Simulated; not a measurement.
# Cd4P6Cl2, a composed functional: a self-consistent calculation at fixed positions

Program: an electronic-structure code (development build), plane waves with its own PAW datasets. The cell is strained, with displaced atoms. It was generated, and needn't be a real material.

## Input

Lengths are in Å, energies in eV and positions fractional. Keys for the starting density, mixing and convergence are left out.

```yaml
crystal:
  lattice:
    - [4.074695, 4.581477, -0.005552]
    - [4.05772, -4.566419, 0.043148]
    - [1.409499, 0.042897, -7.526612]
  atoms:
    - { symbol: Cd, position: [0.147127, 0.839211, 0.014106] }
    - { symbol: Cd, position: [0.857055, 0.211153, 0.485939] }
    - { symbol: Cd, position: [0.645659, 0.37468, 0.897897] }
    - { symbol: Cd, position: [0.357354, 0.617144, 0.408433] }
    - { symbol: P, position: [0.172017, 0.103575, 0.694146] }
    - { symbol: P, position: [0.065628, 0.176883, 0.196518] }
    - { symbol: P, position: [0.018433, 0.464595, 0.950685] }
    - { symbol: P, position: [0.44659, 0.001215, 0.437515] }
    - { symbol: P, position: [0.40752, 0.303575, 0.210839] }
    - { symbol: P, position: [0.308719, 0.366727, 0.739492] }
    - { symbol: Cl, position: [0.60588, 0.884956, 0.998318] }
    - { symbol: Cl, position: [0.917102, 0.589283, 0.506242] }
kpoints:
  mp_grid: { grid: [3, 3, 3], shift: [0.5, 0.5, 0.5] }
magnetization:
  spin_polarized: false
scf:
  occupations: { method: gaussian, width: 0.032 }
  lower_state_search: "off"
hamiltonian:
  pseudopotentials: { kind: paw }
  xc: { exchange: r2scan, correlation: pbe }
total_charge: 2
basis:
  ecutwfc: 500
```

## Result

- Free energy: -39809.5811 eV per cell, -3317.4651 eV per atom (its zero depends on the PAW datasets)
- Energy extrapolated to zero smearing: -39809.5811 eV per cell
- Valence electrons: 122
- k-points at the start of the run: 14
- Spin: not polarised

Electrons near each atom are the smooth valence density's integral over a sphere (radii in Å: Cd 1.40, P 1.39, Cl 1.28). The spheres may overlap, only waves up to 11 Å⁻¹ are summed, and the values aren't ionic charges.

| Atom | Electrons |
|---|---|
| Cd 1 | 18.58 |
| Cd 2 | 18.72 |
| Cd 3 | 18.68 |
| Cd 4 | 18.67 |
| P 5 | 4.83 |
| P 6 | 4.50 |
| P 7 | 4.44 |
| P 8 | 4.27 |
| P 9 | 4.49 |
| P 10 | 4.97 |
| Cl 11 | 6.13 |
| Cl 12 | 6.25 |

Long-wave Fourier components of the smooth valence density, as its integral over the cell times exp(-iG·r), in electrons:

| h k l | d, Å | Re | Im |
|---|---|---|---|
| 0 0 1 | 7.533 | 0.16 | -2.23 |
| 1 0 0 | 6.027 | 1.20 | -5.57 |
| 0 1 0 | 6.017 | -11.4 | -8.72 |
| 1 0 1 | 5.071 | -15.7 | -2.85 |
| 0 1 1 | 5.025 | 19.5 | 6.65 |
| 1 -1 0 | 4.574 | -17.6 | -1.66 |
| 0 1 -1 | 4.433 | -3.60 | 14.0 |
| 1 0 -1 | 4.410 | 9.64 | -3.16 |
| 1 1 0 | 4.000 | 43.4 | -6.23 |
| 1 -1 1 | 3.928 | 21.7 | -39.6 |
| 1 -1 -1 | 3.891 | -12.5 | -42.4 |
| 1 1 1 | 3.829 | 2.65 | 1.59 |
| 0 0 2 | 3.766 | 44.9 | 26.9 |
| 1 0 2 | 3.420 | 5.29 | -10.6 |

This state isn't known to be the ground state.
